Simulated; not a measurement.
# ErNiSb, PBE: a self-consistent calculation at fixed positions

Program: an electronic-structure code (development build), plane waves with its own PAW datasets. The cell is a slab in vacuum. It was generated, and needn't be a real material.

## Input

Lengths are in Å, energies in eV and positions fractional. Keys for the starting density, mixing and convergence are left out.

```yaml
crystal:
  lattice:
    - [4.378902, 0.0, 0.0]
    - [-0.056387, -4.439576, 0.0]
    - [0.0, 0.0, 13.343655]
  atoms:
    - { symbol: Er, position: [0.384204, 0.675116, 0.075902] }
    - { symbol: Ni, position: [0.882265, 0.632506, 0.187472] }
    - { symbol: Sb, position: [0.920759, 0.141077, 0.072875] }
kpoints:
  mp_grid: { grid: [4, 4, 1], shift: [0.0, 0.0, 0.0] }
magnetization:
  spin_polarized: false
scf:
  occupations: { method: fermi_dirac }
  lower_state_search: "off"
hamiltonian:
  pseudopotentials: { kind: paw }
  xc: pbe
basis:
  ecutwfc: 420
```

## Result

- Free energy: -24409.7142 eV per cell, -8136.5714 eV per atom (its zero depends on the PAW datasets)
- Energy extrapolated to zero smearing: -24409.4080 eV per cell
- Valence electrons: 55
- k-points at the start of the run: 10
- Spin: not polarised

Electrons near each atom are the smooth valence density's integral over a sphere (radii in Å: Er 1.40, Ni 1.38, Sb 1.40). The spheres may overlap, only waves up to 11 Å⁻¹ are summed, and the values aren't ionic charges.

| Atom | Electrons |
|---|---|
| Er 1 | 20.07 |
| Ni 2 | 17.38 |
| Sb 3 | 13.20 |

Long-wave Fourier components of the smooth valence density, as its integral over the cell times exp(-iG·r), in electrons:

| h k l | d, Å | Re | Im |
|---|---|---|---|
| 0 0 1 | 13.344 | 38.8 | -32.6 |
| 0 0 2 | 6.672 | 7.60 | -38.7 |
| 0 0 3 | 4.448 | -9.88 | -23.0 |
| 0 1 0 | 4.440 | -11.1 | 18.2 |
| 1 0 0 | 4.378 | 8.56 | 4.36 |
| 0 1 1 | 4.213 | 9.24 | 20.3 |
| 0 1 -1 | 4.213 | -18.3 | 0.19 |
| 1 0 1 | 4.160 | 8.46 | -10.3 |
| 1 0 -1 | 4.160 | -4.84 | 7.57 |
| 0 1 2 | 3.696 | 20.2 | 3.80 |
| 0 1 -2 | 3.696 | -6.66 | -12.2 |
| 1 0 2 | 3.661 | -7.03 | -15.3 |
| 1 0 -2 | 3.661 | -11.3 | -5.21 |
| 0 0 4 | 3.336 | -7.85 | -9.83 |

This state isn't known to be the ground state.
